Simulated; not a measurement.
# CBr2H, B3LYP: a self-consistent calculation at fixed positions

Program: an electronic-structure code (development build), plane waves with its own PAW datasets. The system is an isolated atom, molecule or cluster in a periodic box.

## Input

Lengths are in Å, energies in eV and positions fractional. Keys for the starting density, mixing and convergence are left out.

```yaml
crystal:
  lattice:
    - [11.886307, 0.0, 0.0]
    - [0.0, 12.489102, 0.0]
    - [0.0, 0.0, 11.129777]
  atoms:
    - { symbol: C, position: [0.562957069, 0.539792055, 0.502448803], spin: 1.0 }
    - { symbol: Br, position: [0.562104167, 0.401050889, 0.575508186], spin: 0.0 }
    - { symbol: H, position: [0.57989822, 0.598949111, 0.571131313], spin: 0.0 }
    - { symbol: Br, position: [0.42010178, 0.571150849, 0.424491814], spin: 0.0 }
kpoints:
  mp_grid: { grid: [1, 1, 1], shift: [0, 0, 0] }
magnetization:
  spin_polarized: true
scf:
  occupations: { method: fermi_dirac, width: 0.0118 }
hamiltonian:
  pseudopotentials: { kind: paw }
  xc: b3lyp
basis:
  ecutwfc: 420
```

## Result

- Free energy: -5854.3444 eV per cell, -1463.5861 eV per atom (its zero depends on the PAW datasets)
- Valence electrons: 19
- k-points at the start of the run: 1
- Spin: collinear
- Total spin moment of the cell: about 1.0 μB

Electrons near each atom are the smooth valence density's integral over a sphere (radii in Å: C 1.06, Br 1.40, H 0.66). The spheres may overlap, only waves up to 11 Å⁻¹ are summed, and the values aren't ionic charges. The spin moments are the program's own, from other spheres that don't overlap.

| Atom | Electrons | Spin moment, μB |
|---|---|---|
| C 1 | 3.85 | 0.16 |
| Br 2 | 6.16 | 0.05 |
| H 3 | 0.88 | 0.01 |
| Br 4 | 6.12 | 0.05 |

Long-wave Fourier components of the smooth valence density, as its integral over the cell times exp(-iG·r), in electrons:

| h k l | d, Å | Re | Im |
|---|---|---|---|
| 0 1 0 | 12.489 | -15.9 | 0.46 |
| 1 0 0 | 11.886 | -16.3 | 1.25 |
| 0 0 1 | 11.130 | -16.3 | 0.41 |
| 1 1 0 | 8.610 | 15.7 | -1.27 |
| 1 -1 0 | 8.610 | 11.5 | -0.66 |
| 0 1 1 | 8.309 | 16.4 | -0.64 |
| 0 1 -1 | 8.309 | 11.1 | -0.41 |
| 1 0 1 | 8.124 | 11.4 | -1.69 |
| 1 0 -1 | 8.124 | 16.6 | -0.78 |
| 1 1 1 | 6.810 | -13.6 | 1.50 |
| 1 1 -1 | 6.810 | -13.3 | 1.21 |
| 1 -1 1 | 6.810 | -5.68 | 0.84 |
| 1 -1 -1 | 6.810 | -14.5 | 0.37 |
| 0 2 0 | 6.245 | 8.72 | -1.42 |

This state isn't known to be the ground state.
